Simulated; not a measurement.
# O4Na2Mn2, PBEsol: a self-consistent calculation at fixed positions

Program: an electronic-structure code (development build), plane waves with its own PAW datasets. The cell is strained, with displaced atoms. It was generated, and needn't be a real material.

## Input

Lengths are in Å, energies in eV and positions fractional. Keys for the starting density, mixing and convergence are left out.

```yaml
crystal:
  lattice:
    - [4.696402, -0.095104, -0.090405]
    - [-0.056863, 2.825442, 0.077365]
    - [-0.119593, 0.171168, 6.178147]
  atoms:
    - { symbol: O, position: [0.257133, 0.749461, 0.859492] }
    - { symbol: O, position: [0.744943, 0.245941, 0.13316] }
    - { symbol: Na, position: [0.236456, 0.234234, 0.122254] }
    - { symbol: Na, position: [0.761794, 0.755201, 0.880058] }
    - { symbol: Mn, position: [0.251548, 0.246507, 0.609942] }
    - { symbol: Mn, position: [0.757774, 0.73827, 0.376909] }
    - { symbol: O, position: [0.255197, 0.731976, 0.386539] }
    - { symbol: O, position: [0.742414, 0.264945, 0.622171] }
kpoints:
  mp_grid: { grid: [4, 6, 3], shift: [0.5, 0.5, 0.5] }
magnetization:
  spin_polarized: false
scf:
  occupations: { method: methfessel_paxton, width: 0.0385 }
  lower_state_search: "off"
hamiltonian:
  pseudopotentials: { kind: paw }
  xc: pbesol
basis:
  ecutwfc: 420
```

## Result

- Free energy: -12931.0930 eV per cell, -1616.3866 eV per atom (its zero depends on the PAW datasets)
- Energy extrapolated to zero smearing: -12931.0926 eV per cell
- Valence electrons: 72
- k-points at the start of the run: 36
- Spin: not polarised

Electrons near each atom are the smooth valence density's integral over a sphere (radii in Å: O 0.95, Na 1.40, Mn 1.40). The spheres may overlap, only waves up to 11 Å⁻¹ are summed, and the values aren't ionic charges.

| Atom | Electrons |
|---|---|
| O 1 | 5.58 |
| O 2 | 5.59 |
| Na 3 | 8.88 |
| Na 4 | 8.97 |
| Mn 5 | 14.76 |
| Mn 6 | 14.61 |
| O 7 | 5.63 |
| O 8 | 5.58 |

Long-wave Fourier components of the smooth valence density, as the integral over the cell of the density times exp(-iG·r), in electrons:

| h k l | d, Å | Re | Im |
|---|---|---|---|
| 0 0 1 | 6.168 | -9.00 | -0.49 |
| 1 0 0 | 4.691 | 0.88 | 0.01 |
| 1 0 -1 | 3.802 | -5.81 | 1.73 |
| 1 0 1 | 3.669 | 6.74 | 0.43 |
| 0 0 2 | 3.084 | 2.32 | 0.09 |
| 0 1 0 | 2.821 | -0.44 | 0.00 |
| 1 0 -2 | 2.622 | 15.3 | -1.94 |
| 0 1 1 | 2.619 | 4.73 | 0.61 |
| 1 0 2 | 2.534 | -15.0 | -0.92 |
| 0 1 -1 | 2.514 | -1.42 | 0.07 |
| 1 -1 0 | 2.460 | 15.0 | -1.56 |
| 1 1 0 | 2.377 | -14.7 | -0.60 |
| 2 0 0 | 2.346 | -43.4 | 0.88 |
| 1 -1 -1 | 2.339 | -3.81 | 1.60 |

This state isn't known to be the ground state. Spin polarisation was switched off, and a magnetic state may lie much lower.
